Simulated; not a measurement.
# Ge2P6, PBE: a self-consistent calculation at fixed positions

Program: an electronic-structure code (development build), plane waves with its own PAW datasets. The cell is a known structure type with other elements put in, then strained and with its atoms displaced. It was generated, and needn't be a real material.

## Input

Lengths are in Å, energies in eV and positions fractional. Keys for the starting density, mixing and convergence are left out.

```yaml
crystal:
  lattice:
    - [3.435454, 1.991496, 3.191853]
    - [-3.343961, 1.856658, 3.177326]
    - [-0.071027, -4.03177, 3.297463]
  atoms:
    - { symbol: Ge, position: [0.265604, 0.279855, 0.263672] }
    - { symbol: Ge, position: [0.730595, 0.732386, 0.735345] }
    - { symbol: P, position: [0.81877, 0.201979, 0.797051] }
    - { symbol: P, position: [0.791648, 0.773688, 0.253109] }
    - { symbol: P, position: [0.262785, 0.782506, 0.803908] }
    - { symbol: P, position: [0.222327, 0.773469, 0.184347] }
    - { symbol: P, position: [0.725641, 0.218817, 0.218847] }
    - { symbol: P, position: [0.220599, 0.20251, 0.736584] }
kpoints:
  mp_grid: { grid: [4, 4, 4], shift: [0.5, 0.5, 0.0] }
magnetization:
  spin_polarized: false
scf:
  occupations: { method: fermi_dirac, width: 0.0181 }
  lower_state_search: "off"
hamiltonian:
  pseudopotentials: { kind: paw }
  xc: pbe
basis:
  ecutwfc: 420
```

## Result

- Free energy: -13122.2508 eV per cell, -1640.2814 eV per atom (its zero depends on the PAW datasets)
- Energy extrapolated to zero smearing: -13122.2494 eV per cell
- Valence electrons: 58
- k-points at the start of the run: 32
- Spin: not polarised

Electrons near each atom are the smooth valence density's integral over a sphere (radii in Å: Ge 1.40, P 1.39). The spheres may overlap, only waves up to 11 Å⁻¹ are summed, and the values aren't ionic charges.

| Atom | Electrons |
|---|---|
| Ge 1 | 13.08 |
| Ge 2 | 13.01 |
| P 3 | 4.97 |
| P 4 | 4.81 |
| P 5 | 5.24 |
| P 6 | 5.13 |
| P 7 | 4.82 |
| P 8 | 5.08 |

Long-wave Fourier components of the smooth valence density, as its integral over the cell times exp(-iG·r), in electrons:

| h k l | d, Å | Re | Im |
|---|---|---|---|
| 0 0 1 | 5.154 | 1.79 | 0.00 |
| 1 0 0 | 5.059 | 0.17 | -0.38 |
| 0 1 0 | 4.917 | 0.80 | 0.35 |
| 0 1 1 | 3.787 | -15.5 | 2.32 |
| 1 0 1 | 3.752 | -15.5 | -0.25 |
| 1 1 0 | 3.682 | -15.4 | 0.24 |
| 1 0 -1 | 3.483 | 16.3 | -0.89 |
| 1 -1 0 | 3.388 | 16.8 | 1.13 |
| 0 1 -1 | 3.365 | 16.9 | -0.77 |
| 1 1 1 | 3.220 | 12.7 | -0.08 |
| 1 -1 -1 | 2.873 | -3.23 | -0.35 |
| 1 1 -1 | 2.813 | -3.72 | -0.03 |
| 1 -1 1 | 2.791 | -3.87 | 0.32 |
| 0 0 2 | 2.577 | -23.6 | -0.17 |

This state isn't known to be the ground state.
